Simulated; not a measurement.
# Ni3Se3, HSE06: a self-consistent calculation at fixed positions

Program: an electronic-structure code (development build), plane waves with its own PAW datasets. The cell is a known structure type with other elements put in, at an estimated volume. It was generated, and needn't be a real material.

## Input

Lengths are in Å, energies in eV and positions fractional. Keys for the starting density, mixing and convergence are left out.

```yaml
crystal:
  lattice:
    - [3.470951, 0.0, 0.0]
    - [-1.735475, 3.005933, 0.0]
    - [-1.735475, 1.001974, 8.957562]
  atoms:
    - { symbol: Ni, position: [0.5, 0.5, 0.5], spin: 2.0 }
    - { symbol: Ni, position: [0.378, 0.622, 0.134], spin: 2.0 }
    - { symbol: Ni, position: [0.622, 0.378, 0.866], spin: 2.0 }
    - { symbol: Se, position: [0.0, 0.0, 0.0] }
    - { symbol: Se, position: [0.226, 0.774, 0.678] }
    - { symbol: Se, position: [0.774, 0.226, 0.322] }
kpoints:
  mp_grid: { grid: [6, 6, 2], shift: [0, 0, 0] }
magnetization:
  spin_polarized: true
scf:
  occupations: { method: fermi_dirac }
hamiltonian:
  pseudopotentials: { kind: paw }
  xc: hse06
basis:
  ecutwfc: 420
```

## Result

- Free energy: -33926.9499 eV per cell, -5654.4917 eV per atom (its zero depends on the PAW datasets)
- Energy extrapolated to zero smearing: -33926.9400 eV per cell
- Valence electrons: 102
- k-points at the start of the run: 26
- Spin: collinear
- Total spin moment of the cell: about 2.0 μB

Electrons near each atom are the smooth valence density's integral over a sphere (radii in Å: Ni 1.38, Se 1.40). The spheres may overlap, only waves up to 11 Å⁻¹ are summed, and the values aren't ionic charges. The spin moments are the program's own, from other spheres that don't overlap.

| Atom | Electrons | Spin moment, μB |
|---|---|---|
| Ni 1 | 17.32 | 1.48 |
| Ni 2 | 17.65 | 1.37 |
| Ni 3 | 17.68 | -1.28 |
| Se 4 | 15.62 | 0.02 |
| Se 5 | 15.22 | 0.00 |
| Se 6 | 15.25 | 0.22 |

Long-wave Fourier components of the smooth valence density, as the integral over the cell of the density times exp(-iG·r), in electrons:

| h k l | d, Å | Re | Im |
|---|---|---|---|
| 0 0 1 | 8.958 | 7.62 | -0.01 |
| 0 0 2 | 4.479 | 8.86 | 0.04 |
| 1 0 0 | 2.987 | -18.8 | 0.01 |
| 0 1 0 | 2.987 | -18.8 | -0.01 |
| 1 -1 -1 | 2.987 | -18.8 | -0.01 |
| 0 0 3 | 2.986 | -3.33 | 0.02 |
| 1 0 -1 | 2.933 | 4.60 | 0.02 |
| 1 -1 0 | 2.933 | 4.60 | -0.02 |
| 0 1 1 | 2.933 | 4.60 | -0.02 |
| 1 0 1 | 2.744 | 14.2 | -0.01 |
| 1 -1 -2 | 2.744 | 14.2 | 0.01 |
| 0 1 -1 | 2.744 | 14.2 | 0.01 |
| 1 -1 1 | 2.623 | 30.3 | 0.00 |
| 0 1 2 | 2.623 | 30.3 | 0.00 |

This state isn't known to be the ground state.
